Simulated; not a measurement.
# Pb2V6, PBE0: a self-consistent calculation at fixed positions

Program: an electronic-structure code (development build), plane waves with its own PAW datasets. The cell is strained, with displaced atoms. It was generated, and needn't be a real material.

## Input

Lengths are in Å, energies in eV and positions fractional. Keys for the starting density, mixing and convergence are left out.

```yaml
crystal:
  lattice:
    - [5.087317, -0.043127, -0.043273]
    - [-0.043127, 5.100696, 0.029335]
    - [-0.043273, 0.029335, 5.080674]
  atoms:
    - { symbol: Pb, position: [0.982577, 0.007569, 0.994097] }
    - { symbol: Pb, position: [0.512596, 0.520851, 0.509835] }
    - { symbol: V, position: [0.247879, 0.996881, 0.520143] }
    - { symbol: V, position: [0.519745, 0.751573, 0.993484] }
    - { symbol: V, position: [0.753353, 0.006628, 0.483999] }
    - { symbol: V, position: [0.500165, 0.24362, 0.000405] }
    - { symbol: V, position: [0.983795, 0.53479, 0.756252] }
    - { symbol: V, position: [0.025986, 0.490438, 0.242941] }
kpoints:
  mp_grid: { grid: [2, 2, 2], shift: [0, 0, 0] }
magnetization:
  spin_polarized: false
scf:
  occupations: { method: fermi_dirac }
hamiltonian:
  pseudopotentials: { kind: paw }
  xc: pbe0
basis:
  ecutwfc: 420
```

## Result

The hybrid ran on the mesh above. Its free energy and density were then corrected to a 4×4×4 mesh, by adding the change that a PBE run showed between the two meshes.

- Free energy: -41278.6364 eV per cell, -5159.8296 eV per atom (its zero depends on the PAW datasets)
- Valence electrons: 106
- k-points at the start of the run: 8
- Spin: not polarised

Electrons near each atom are the smooth valence density's integral over a sphere (radii in Å: Pb 1.40, V 1.40). The spheres may overlap, only waves up to 11 Å⁻¹ are summed, and the values aren't ionic charges.

| Atom | Electrons |
|---|---|
| Pb 1 | 12.48 |
| Pb 2 | 12.44 |
| V 3 | 12.13 |
| V 4 | 12.20 |
| V 5 | 12.18 |
| V 6 | 12.13 |
| V 7 | 12.19 |
| V 8 | 12.11 |

Long-wave Fourier components of the smooth valence density, as the integral over the cell of the density times exp(-iG·r), in electrons:

| h k l | d, Å | Re | Im |
|---|---|---|---|
| 0 1 0 | 5.100 | 0.90 | 2.41 |
| 1 0 0 | 5.086 | 0.24 | 2.78 |
| 0 0 1 | 5.080 | 1.07 | 1.80 |
| 1 -1 0 | 3.632 | 0.03 | 0.93 |
| 1 0 -1 | 3.625 | -0.10 | 1.90 |
| 0 1 1 | 3.620 | -4.49 | -1.10 |
| 0 1 -1 | 3.579 | 1.78 | -1.54 |
| 1 1 0 | 3.571 | -1.87 | 0.83 |
| 1 0 1 | 3.564 | -1.12 | 0.88 |
| 1 -1 -1 | 2.983 | -5.89 | -0.31 |
| 1 1 -1 | 2.927 | -4.93 | 1.48 |
| 1 -1 1 | 2.927 | 5.94 | 1.66 |
| 1 1 1 | 2.916 | -0.55 | 2.75 |
| 0 2 0 | 2.550 | 26.1 | -5.15 |

This state isn't known to be the ground state.
